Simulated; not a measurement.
# TiIr3, PBEsol: a self-consistent calculation at fixed positions

Program: an electronic-structure code (development build), plane waves with its own PAW datasets. The cell is a known structure type with other elements put in, at an estimated volume. It was generated, and needn't be a real material.

## Input

Lengths are in Å, energies in eV and positions fractional. Keys for the starting density, mixing and convergence are left out.

```yaml
crystal:
  lattice:
    - [3.806328, 0.0, 0.0]
    - [0.0, 3.806328, 0.0]
    - [0.0, 0.0, 3.806328]
  atoms:
    - { symbol: Ti, position: [0.0, 0.0, 0.0] }
    - { symbol: Ir, position: [0.0, 0.5, 0.5] }
    - { symbol: Ir, position: [0.5, 0.0, 0.5] }
    - { symbol: Ir, position: [0.5, 0.5, 0.0] }
kpoints:
  mp_grid: { grid: [5, 5, 5], shift: [0.5, 0.5, 0.5] }
magnetization:
  spin_polarized: false
scf:
  occupations: { method: fermi_dirac, width: 0.0433 }
  lower_state_search: "off"
hamiltonian:
  pseudopotentials: { kind: paw }
  xc: pbesol
basis:
  ecutwfc: 420
```

## Result

- Free energy: -37873.8331 eV per cell, -9468.4583 eV per atom (its zero depends on the PAW datasets)
- Energy extrapolated to zero smearing: -37873.8195 eV per cell
- Valence electrons: 63
- k-points at the start of the run: 10
- Spin: not polarised

Electrons near each atom are the smooth valence density's integral over a sphere (radii in Å: Ti 1.40, Ir 1.40). The spheres may overlap, only waves up to 11 Å⁻¹ are summed, and the values aren't ionic charges.

| Atom | Electrons |
|---|---|
| Ti 1 | 11.43 |
| Ir 2 | 16.31 |
| Ir 3 | 16.31 |
| Ir 4 | 16.31 |

Long-wave Fourier components of the smooth valence density, as its integral over the cell times exp(-iG·r), in electrons:

| h k l | d, Å | Re | Im |
|---|---|---|---|
| 0 0 1 | 3.806 | -3.40 | 0.00 |
| 0 1 0 | 3.806 | -3.40 | 0.00 |
| 1 0 0 | 3.806 | -3.40 | 0.00 |
| 0 1 1 | 2.692 | -2.20 | 0.00 |
| 0 1 -1 | 2.692 | -2.20 | 0.00 |
| 1 0 1 | 2.692 | -2.20 | 0.00 |
| 1 0 -1 | 2.692 | -2.20 | 0.00 |
| 1 1 0 | 2.692 | -2.20 | 0.00 |
| 1 -1 0 | 2.692 | -2.20 | 0.00 |
| 1 1 1 | 2.198 | 25.2 | 0.00 |
| 1 1 -1 | 2.198 | 25.2 | 0.00 |
| 1 -1 1 | 2.198 | 25.2 | 0.00 |
| 1 -1 -1 | 2.198 | 25.2 | 0.00 |
| 0 0 2 | 1.903 | 19.9 | 0.00 |

This state isn't known to be the ground state.
